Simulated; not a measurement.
# InN, PBE: a self-consistent calculation at fixed positions

Program: an electronic-structure code (development build), plane waves with its own PAW datasets. The cell matches entry 1536828 of the Crystallography Open Database, at 0.975 times its volume per atom.

## Input

Lengths are in Å, energies in eV and positions fractional. Keys for the starting density, mixing and convergence are left out.

```yaml
crystal:
  lattice:
    - [0.0, 2.246767, 2.246767]
    - [2.246767, 0.0, 2.246767]
    - [2.246767, 2.246767, 0.0]
  atoms:
    - { symbol: In, position: [0.5, 0.5, 0.5] }
    - { symbol: "N", position: [0.0, 0.0, 0.0] }
kpoints:
  mp_grid: { grid: [7, 7, 7], shift: [0.0, 0.0, 0.0] }
magnetization:
  spin_polarized: false
scf:
  occupations: { method: fermi_dirac }
  lower_state_search: "off"
hamiltonian:
  pseudopotentials: { kind: paw }
  xc: pbe
basis:
  ecutwfc: 420
```

## Result

- Free energy: -5980.9005 eV per cell, -2990.4503 eV per atom (its zero depends on the PAW datasets)
- Energy extrapolated to zero smearing: -5980.9002 eV per cell
- Valence electrons: 18
- k-points at the start of the run: 20
- Spin: not polarised

Electrons near each atom are the smooth valence density's integral over a sphere (radii in Å: In 1.40, N 1.02). The spheres may overlap, only waves up to 11 Å⁻¹ are summed, and the values aren't ionic charges.

| Atom | Electrons |
|---|---|
| In 1 | 11.82 |
| N 2 | 4.97 |

Long-wave Fourier components of the smooth valence density, as its integral over the cell times exp(-iG·r), in electrons:

| h k l | d, Å | Re | Im |
|---|---|---|---|
| 0 0 1 | 2.594 | -3.54 | 0.00 |
| 0 1 0 | 2.594 | -3.54 | 0.00 |
| 1 0 0 | 2.594 | -3.54 | 0.00 |
| 1 1 1 | 2.594 | -3.54 | 0.00 |
| 0 1 1 | 2.247 | 8.16 | 0.00 |
| 1 0 1 | 2.247 | 8.16 | 0.00 |
| 1 1 0 | 2.247 | 8.16 | 0.00 |
| 0 1 -1 | 1.589 | 4.45 | 0.00 |
| 1 0 -1 | 1.589 | 4.45 | 0.00 |
| 1 1 2 | 1.589 | 4.45 | 0.00 |
| 1 -1 0 | 1.589 | 4.45 | 0.00 |
| 1 2 1 | 1.589 | 4.45 | 0.00 |
| 2 1 1 | 1.589 | 4.45 | 0.00 |
| 1 1 -1 | 1.355 | -1.57 | 0.00 |

This state isn't known to be the ground state.
